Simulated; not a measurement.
# O2Pa2Br6, PBE: a self-consistent calculation at fixed positions

Program: an electronic-structure code (development build), plane waves with its own PAW datasets. The cell matches entry 2106490 of the Crystallography Open Database, at 1.020 times its volume per atom.

## Input

Lengths are in Å, energies in eV and positions fractional. Keys for the starting density, mixing and convergence are left out.

```yaml
crystal:
  lattice:
    - [0.0, 3.89631, 0.0]
    - [8.510785, -1.948155, 0.0]
    - [3.771801, 0.0, -8.604655]
  atoms:
    - { symbol: O, position: [0.731, 0.462, 0.579] }
    - { symbol: O, position: [0.269, 0.538, 0.421] }
    - { symbol: Pa, position: [0.196, 0.392, 0.6849] }
    - { symbol: Pa, position: [0.804, 0.608, 0.3151] }
    - { symbol: Br, position: [0.33, 0.66, 0.7505] }
    - { symbol: Br, position: [0.67, 0.34, 0.2495] }
    - { symbol: Br, position: [0.6169, 0.2338, 0.9341] }
    - { symbol: Br, position: [0.3831, 0.7662, 0.0659] }
    - { symbol: Br, position: [0.0479, 0.0958, 0.6497] }
    - { symbol: Br, position: [0.9521, 0.9042, 0.3503] }
kpoints:
  mp_grid: { grid: [5, 3, 2], shift: [0.5, 0.5, 0.5] }
magnetization:
  spin_polarized: false
scf:
  occupations: { method: fermi_dirac }
  lower_state_search: "off"
hamiltonian:
  pseudopotentials: { kind: paw }
  xc: pbe
basis:
  ecutwfc: 420
```

## Result

- Free energy: -45145.0905 eV per cell, -4514.5091 eV per atom (its zero depends on the PAW datasets)
- Energy extrapolated to zero smearing: -45145.0904 eV per cell
- Valence electrons: 80
- k-points at the start of the run: 15
- Spin: not polarised

Electrons near each atom are the smooth valence density's integral over a sphere (radii in Å: O 0.95, Pa 1.40, Br 1.40). The spheres may overlap, only waves up to 11 Å⁻¹ are summed, and the values aren't ionic charges.

| Atom | Electrons |
|---|---|
| O 1 | 5.81 |
| O 2 | 5.81 |
| Pa 3 | 9.87 |
| Pa 4 | 9.87 |
| Br 5 | 6.13 |
| Br 6 | 6.13 |
| Br 7 | 6.09 |
| Br 8 | 6.09 |
| Br 9 | 6.09 |
| Br 10 | 6.09 |

Long-wave Fourier components of the smooth valence density, as its integral over the cell times exp(-iG·r), in electrons:

| h k l | d, Å | Re | Im |
|---|---|---|---|
| 0 0 1 | 8.605 | -15.0 | 0.00 |
| 0 1 0 | 7.795 | -23.2 | 0.00 |
| 0 1 1 | 7.455 | 25.2 | 0.00 |
| 0 1 -1 | 4.883 | -0.64 | 0.00 |
| 0 1 2 | 4.635 | -1.37 | 0.00 |
| 0 0 2 | 4.302 | -10.4 | 0.00 |
| 0 2 1 | 4.249 | -18.9 | 0.00 |
| 0 2 0 | 3.897 | 3.31 | 0.00 |
| 1 0 0 | 3.780 | 0.99 | 0.00 |
| 1 -1 0 | 3.780 | 0.99 | 0.00 |
| 0 2 2 | 3.728 | 7.29 | 0.00 |
| 1 0 1 | 3.592 | 2.35 | 0.00 |
| 1 -1 -1 | 3.592 | 2.35 | 0.00 |
| 1 0 -1 | 3.343 | -19.8 | 0.00 |

This state isn't known to be the ground state.
